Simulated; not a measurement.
# Pb2Se2, revPBE: a self-consistent calculation at fixed positions

Program: an electronic-structure code (development build), plane waves with its own PAW datasets. The cell is a known structure type with other elements put in, at an estimated volume, with no exact symmetry. It was generated, and needn't be a real material.

## Input

Lengths are in Å, energies in eV and positions fractional. Keys for the starting density, mixing and convergence are left out.

```yaml
crystal:
  lattice:
    - [-3.03376705, 6.06292203, 3.02820452]
    - [3.05479131, 0.00514589, 3.03893799]
    - [3.06873069, 3.05333908, -0.00879249]
  atoms:
    - { symbol: Pb, position: [0.016295, 0.059225, 0.997563] }
    - { symbol: Pb, position: [0.476377, 0.385612, 0.029515] }
    - { symbol: Se, position: [0.257355, 0.798932, 0.537708] }
    - { symbol: Se, position: [0.753981, 0.264299, 0.492453] }
kpoints:
  mp_grid: { grid: [3, 5, 5], shift: [0.5, 0.0, 0.0] }
magnetization:
  spin_polarized: false
scf:
  occupations: { method: fermi_dirac }
  lower_state_search: "off"
hamiltonian:
  pseudopotentials: { kind: paw }
  xc: revpbe
basis:
  ecutwfc: 420
```

## Result

- Free energy: -34782.6302 eV per cell, -8695.6576 eV per atom (its zero depends on the PAW datasets)
- Energy extrapolated to zero smearing: -34782.6294 eV per cell
- Valence electrons: 60
- k-points at the start of the run: 38
- Spin: not polarised

Electrons near each atom are the smooth valence density's integral over a sphere (radii in Å: Pb 1.40, Se 1.40). The spheres may overlap, only waves up to 11 Å⁻¹ are summed, and the values aren't ionic charges.

| Atom | Electrons |
|---|---|
| Pb 1 | 11.88 |
| Pb 2 | 12.00 |
| Se 3 | 15.14 |
| Se 4 | 14.94 |

Long-wave Fourier components of the smooth valence density, as its integral over the cell times exp(-iG·r), in electrons:

| h k l | d, Å | Re | Im |
|---|---|---|---|
| 1 0 0 | 7.007 | -0.26 | -2.95 |
| 0 1 1 | 3.688 | -5.19 | -5.85 |
| 1 0 1 | 3.682 | 3.65 | -0.94 |
| 0 1 0 | 3.670 | 4.18 | -9.52 |
| 0 0 1 | 3.534 | -6.54 | 0.80 |
| 1 1 1 | 3.520 | -7.47 | 9.08 |
| 1 -1 0 | 3.512 | -7.93 | -6.21 |
| 2 0 0 | 3.504 | -7.26 | 2.46 |
| 1 -1 -1 | 3.056 | 35.2 | 4.55 |
| 2 0 1 | 3.041 | 36.4 | -4.18 |
| 1 1 0 | 3.041 | 32.9 | -2.85 |
| 1 0 -1 | 2.804 | -2.38 | -3.22 |
| 2 -1 0 | 2.788 | -1.32 | 3.75 |
| 2 1 1 | 2.788 | 6.35 | -10.7 |

This state isn't known to be the ground state.
